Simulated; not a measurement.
# F3KMn, a composed functional: a self-consistent calculation at fixed positions

Program: an electronic-structure code (development build), plane waves with its own PAW datasets. The cell is strained, with displaced atoms. It was generated, and needn't be a real material.

## Input

Lengths are in Å, energies in eV and positions fractional. Keys for the starting density, mixing and convergence are left out.

```yaml
crystal:
  lattice:
    - [4.138692, -0.029305, 0.093553]
    - [-0.029305, 4.050142, 0.011596]
    - [0.093553, 0.011596, 4.218529]
  atoms:
    - { symbol: F, position: [0.503423, 0.011999, 0.038609] }
    - { symbol: F, position: [0.976953, 0.492269, 0.987322] }
    - { symbol: F, position: [0.029422, 1.3e-05, 0.463928] }
    - { symbol: K, position: [0.511896, 0.508866, 0.510439] }
    - { symbol: Mn, position: [0.993573, 0.012435, 0.00937] }
kpoints:
  mp_grid: { grid: [4, 5, 4], shift: [0.5, 0.0, 0.0] }
magnetization:
  spin_polarized: false
scf:
  occupations: { method: fermi_dirac, width: 0.0409 }
  lower_state_search: "off"
hamiltonian:
  pseudopotentials: { kind: paw }
  xc:
    exchange: { pbe: { weight: 1.0, kappa: 0.835, mu: 0.1244 } }
    correlation: pbe
basis:
  ecutwfc: 420
```

## Result

- Free energy: -7776.2748 eV per cell, -1555.2550 eV per atom (its zero depends on the PAW datasets)
- Energy extrapolated to zero smearing: -7776.2518 eV per cell
- Valence electrons: 45
- k-points at the start of the run: 40
- Spin: not polarised

Electrons near each atom are the smooth valence density's integral over a sphere (radii in Å: F 0.96, K 1.40, Mn 1.40). The spheres may overlap, only waves up to 11 Å⁻¹ are summed, and the values aren't ionic charges.

| Atom | Electrons |
|---|---|
| F 1 | 6.68 |
| F 2 | 6.70 |
| F 3 | 6.69 |
| K 4 | 7.83 |
| Mn 5 | 14.65 |

Long-wave Fourier components of the smooth valence density, as its integral over the cell times exp(-iG·r), in electrons:

| h k l | d, Å | Re | Im |
|---|---|---|---|
| 0 0 1 | 4.215 | 11.8 | -2.71 |
| 1 0 0 | 4.135 | 11.7 | 0.85 |
| 0 1 0 | 4.050 | 11.8 | -1.35 |
| 1 0 1 | 3.020 | 9.97 | 1.53 |
| 0 1 1 | 2.929 | 9.50 | -5.62 |
| 1 -1 0 | 2.915 | 9.57 | -0.69 |
| 0 1 -1 | 2.912 | 9.75 | 2.14 |
| 1 0 -1 | 2.888 | 10.1 | 2.30 |
| 1 1 0 | 2.873 | 9.56 | -2.51 |
| 1 -1 1 | 2.428 | -9.10 | 0.74 |
| 1 1 1 | 2.414 | -8.73 | -0.01 |
| 1 -1 -1 | 2.367 | -8.59 | 1.84 |
| 1 1 -1 | 2.336 | -8.43 | 1.10 |
| 0 0 2 | 2.108 | 22.7 | -0.78 |

This state isn't known to be the ground state.
